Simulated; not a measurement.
# SrGe2Cd2, PBE: a self-consistent calculation at fixed positions

Program: an electronic-structure code (development build), plane waves with its own PAW datasets. The cell is strained, with displaced atoms. It was generated, and needn't be a real material.

## Input

Lengths are in Å, energies in eV and positions fractional. Keys for the starting density, mixing and convergence are left out.

```yaml
crystal:
  lattice:
    - [-0.012592, 4.575523, 0.000931]
    - [4.577841, -0.012592, 0.009987]
    - [2.269889, 2.280278, -5.86535]
  atoms:
    - { symbol: Sr, position: [0.073153, 0.078492, 0.96654] }
    - { symbol: Ge, position: [0.386663, 0.407537, 0.18345] }
    - { symbol: Ge, position: [0.634394, 0.624331, 0.7892] }
    - { symbol: Cd, position: [0.750458, 0.289484, 0.501001] }
    - { symbol: Cd, position: [0.23169, 0.717506, 0.528137] }
kpoints:
  mp_grid: { grid: [4, 4, 3], shift: [0.0, 0.5, 0.5] }
magnetization:
  spin_polarized: false
scf:
  occupations: { method: fermi_dirac }
  lower_state_search: "off"
hamiltonian:
  pseudopotentials: { kind: paw }
  xc: pbe
basis:
  ecutwfc: 420
```

## Result

- Free energy: -28644.0341 eV per cell, -5728.8068 eV per atom (its zero depends on the PAW datasets)
- Energy extrapolated to zero smearing: -28644.0059 eV per cell
- Valence electrons: 78
- k-points at the start of the run: 24
- Spin: not polarised

Electrons near each atom are the smooth valence density's integral over a sphere (radii in Å: Sr 1.40, Ge 1.40, Cd 1.40). The spheres may overlap, only waves up to 11 Å⁻¹ are summed, and the values aren't ionic charges.

| Atom | Electrons |
|---|---|
| Sr 1 | 8.04 |
| Ge 2 | 12.92 |
| Ge 3 | 13.04 |
| Cd 4 | 18.72 |
| Cd 5 | 18.78 |

Long-wave Fourier components of the smooth valence density, as its integral over the cell times exp(-iG·r), in electrons:

| h k l | d, Å | Re | Im |
|---|---|---|---|
| 0 0 1 | 5.871 | -19.6 | 5.53 |
| 0 1 0 | 4.271 | -19.3 | -1.14 |
| 1 0 0 | 4.264 | -8.63 | -1.70 |
| 1 0 1 | 4.263 | -13.4 | -2.03 |
| 0 1 1 | 4.259 | -8.74 | -2.04 |
| 1 -1 0 | 3.245 | -2.75 | -1.32 |
| 1 1 1 | 3.227 | -4.41 | -3.36 |
| 0 1 -1 | 2.981 | 18.2 | -3.60 |
| 1 0 -1 | 2.975 | 8.04 | -4.68 |
| 1 0 2 | 2.974 | 4.06 | 0.46 |
| 0 1 2 | 2.968 | 7.39 | 0.27 |
| 0 0 2 | 2.935 | 14.8 | -5.53 |
| 1 -1 1 | 2.843 | 37.0 | 1.63 |
| 1 -1 -1 | 2.837 | 34.0 | 3.36 |

This state isn't known to be the ground state.
